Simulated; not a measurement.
# FeKS2O8, a composed functional: a self-consistent calculation at fixed positions

Program: an electronic-structure code (development build), plane waves with its own PAW datasets. The cell is disordered. It was generated, and needn't be a real material.

## Input

Lengths are in Å, energies in eV and positions fractional. Keys for the starting density, mixing and convergence are left out.

```yaml
crystal:
  lattice:
    - [5.526888, 0.546848, 0.30923]
    - [-0.529766, 5.895839, 0.611317]
    - [0.17802, 0.282609, 5.728665]
  atoms:
    - { symbol: Fe, position: [0.851403, 0.358635, 0.055919] }
    - { symbol: K, position: [0.656397, 0.870815, 0.080235] }
    - { symbol: S, position: [0.387857, 0.587819, 0.567214] }
    - { symbol: S, position: [0.286243, 0.503646, 0.02075] }
    - { symbol: O, position: [0.015338, 0.676351, 0.736171] }
    - { symbol: O, position: [0.424582, 0.100553, 0.488765] }
    - { symbol: O, position: [0.387639, 0.233984, 0.791994] }
    - { symbol: O, position: [0.943893, 0.557983, 0.439966] }
    - { symbol: O, position: [0.116302, 0.120224, 0.328615] }
    - { symbol: O, position: [0.145921, 0.800642, 0.252748] }
    - { symbol: O, position: [0.684547, 0.328701, 0.484208] }
    - { symbol: O, position: [0.233274, 0.932525, 0.777757] }
kpoints:
  mp_grid: { grid: [3, 3, 3], shift: [0.5, 0.5, 0.5] }
magnetization:
  spin_polarized: false
scf:
  occupations: { method: gaussian, width: 0.0399 }
  lower_state_search: "off"
hamiltonian:
  pseudopotentials: { kind: paw }
  xc:
    exchange: { pbe: { weight: 1.0, kappa: 0.496, mu: 0.2227 } }
    correlation: { pbe: { weight: 1.0, beta: 0.0872 } }
basis:
  ecutwfc: 420
```

## Result

- Free energy: -12281.0323 eV per cell, -1023.4194 eV per atom (its zero depends on the PAW datasets)
- Energy extrapolated to zero smearing: -12281.0225 eV per cell
- Valence electrons: 85
- k-points at the start of the run: 14
- Spin: not polarised

Electrons near each atom are the smooth valence density's integral over a sphere (radii in Å: Fe 1.40, K 1.40, S 1.32, O 0.95). The spheres may overlap, only waves up to 11 Å⁻¹ are summed, and the values aren't ionic charges.

| Atom | Electrons |
|---|---|
| Fe 1 | 14.79 |
| K 2 | 7.83 |
| S 3 | 4.71 |
| S 4 | 4.87 |
| O 5 | 5.24 |
| O 6 | 5.15 |
| O 7 | 5.24 |
| O 8 | 5.19 |
| O 9 | 5.15 |
| O 10 | 5.21 |
| O 11 | 5.22 |
| O 12 | 5.18 |

Long-wave Fourier components of the smooth valence density, as its integral over the cell times exp(-iG·r), in electrons:

| h k l | d, Å | Re | Im |
|---|---|---|---|
| 0 1 0 | 5.885 | -7.00 | -6.14 |
| 0 0 1 | 5.652 | 3.26 | -4.27 |
| 1 0 0 | 5.539 | 7.34 | -3.11 |
| 0 1 1 | 4.416 | -4.77 | -1.62 |
| 1 0 1 | 4.147 | 13.9 | 1.11 |
| 1 1 0 | 4.036 | -1.26 | -6.57 |
| 1 -1 0 | 4.031 | -17.8 | -16.2 |
| 0 1 -1 | 3.805 | -0.72 | -0.83 |
| 1 0 -1 | 3.789 | -4.25 | 16.1 |
| 1 1 1 | 3.579 | -10.0 | -9.16 |
| 1 -1 -1 | 3.339 | -11.8 | 10.6 |
| 1 -1 1 | 3.228 | 3.96 | 15.8 |
| 1 1 -1 | 3.052 | 8.83 | -3.22 |
| 0 2 0 | 2.942 | -4.09 | 7.83 |

This state isn't known to be the ground state.
